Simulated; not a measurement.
# Ir6C, a composed functional: a self-consistent calculation at fixed positions

Program: an electronic-structure code (development build), plane waves with its own PAW datasets. The system is an isolated atom, molecule or cluster in a periodic box.

## Input

Lengths are in Å, energies in eV and positions fractional. Keys for the starting density, mixing and convergence are left out.

```yaml
crystal:
  lattice:
    - [15.692783, 0.0, 0.0]
    - [0.0, 15.012061, 0.0]
    - [0.0, 0.0, 15.389737]
  atoms:
    - { symbol: Ir, position: [0.478984761, 0.381674123, 0.474341355], spin: 1 }
    - { symbol: Ir, position: [0.426446259, 0.618325877, 0.573820973], spin: 1 }
    - { symbol: Ir, position: [0.365117838, 0.49934916, 0.464306131], spin: 1 }
    - { symbol: Ir, position: [0.561569848, 0.534842529, 0.627692469], spin: 1 }
    - { symbol: C, position: [0.504105639, 0.522807337, 0.493953859] }
    - { symbol: Ir, position: [0.634882162, 0.583788739, 0.476748454], spin: 1 }
    - { symbol: Ir, position: [0.571527774, 0.463708434, 0.372307531], spin: 1 }
kpoints:
  mp_grid: { grid: [1, 1, 1], shift: [0.0, 0.0, 0.0] }
magnetization:
  spin_polarized: true
scf:
  occupations: { method: gaussian, width: 0.0259 }
hamiltonian:
  pseudopotentials: { kind: paw }
  xc: { exchange: { b88: 0.62, rpbe: 0.38 }, correlation: lyp }
basis:
  ecutwfc: 420
```

## Result

- Free energy: -71937.9521 eV per cell, -10276.8503 eV per atom (its zero depends on the PAW datasets)
- Energy extrapolated to zero smearing: -71937.9521 eV per cell
- Valence electrons: 106
- k-points at the start of the run: 1
- Spin: collinear
- Total spin moment of the cell: about 4.0 μB

Electrons near each atom are the smooth valence density's integral over a sphere (radii in Å: Ir 1.40, C 1.06). The spheres may overlap, only waves up to 11 Å⁻¹ are summed, and the values aren't ionic charges. The spin moments are the program's own, from other spheres that don't overlap.

| Atom | Electrons | Spin moment, μB |
|---|---|---|
| Ir 1 | 15.76 | 0.03 |
| Ir 2 | 15.60 | 0.52 |
| Ir 3 | 15.65 | 0.10 |
| Ir 4 | 15.59 | 0.67 |
| C 5 | 3.57 | -0.04 |
| Ir 6 | 15.57 | 0.86 |
| Ir 7 | 15.65 | 0.70 |

Long-wave Fourier components of the smooth valence density, as its integral over the cell times exp(-iG·r), in electrons:

| h k l | d, Å | Re | Im |
|---|---|---|---|
| 1 0 0 | 15.693 | -87.7 | 3.98 |
| 0 0 1 | 15.390 | -90.9 | -1.49 |
| 0 1 0 | 15.012 | -91.6 | 8.65 |
| 1 0 1 | 10.988 | 77.1 | -0.99 |
| 1 0 -1 | 10.988 | 71.9 | -0.81 |
| 1 1 0 | 10.848 | 72.8 | -9.20 |
| 1 -1 0 | 10.848 | 77.7 | 0.51 |
| 0 1 1 | 10.746 | 67.3 | -5.07 |
| 0 1 -1 | 10.746 | 88.5 | -9.70 |
| 1 1 1 | 8.867 | -52.2 | 5.55 |
| 1 1 -1 | 8.867 | -68.7 | 4.61 |
| 1 -1 1 | 8.867 | -77.6 | -4.39 |
| 1 -1 -1 | 8.867 | -54.8 | -0.74 |
| 2 0 0 | 7.846 | 45.1 | -6.69 |

This state isn't known to be the ground state.
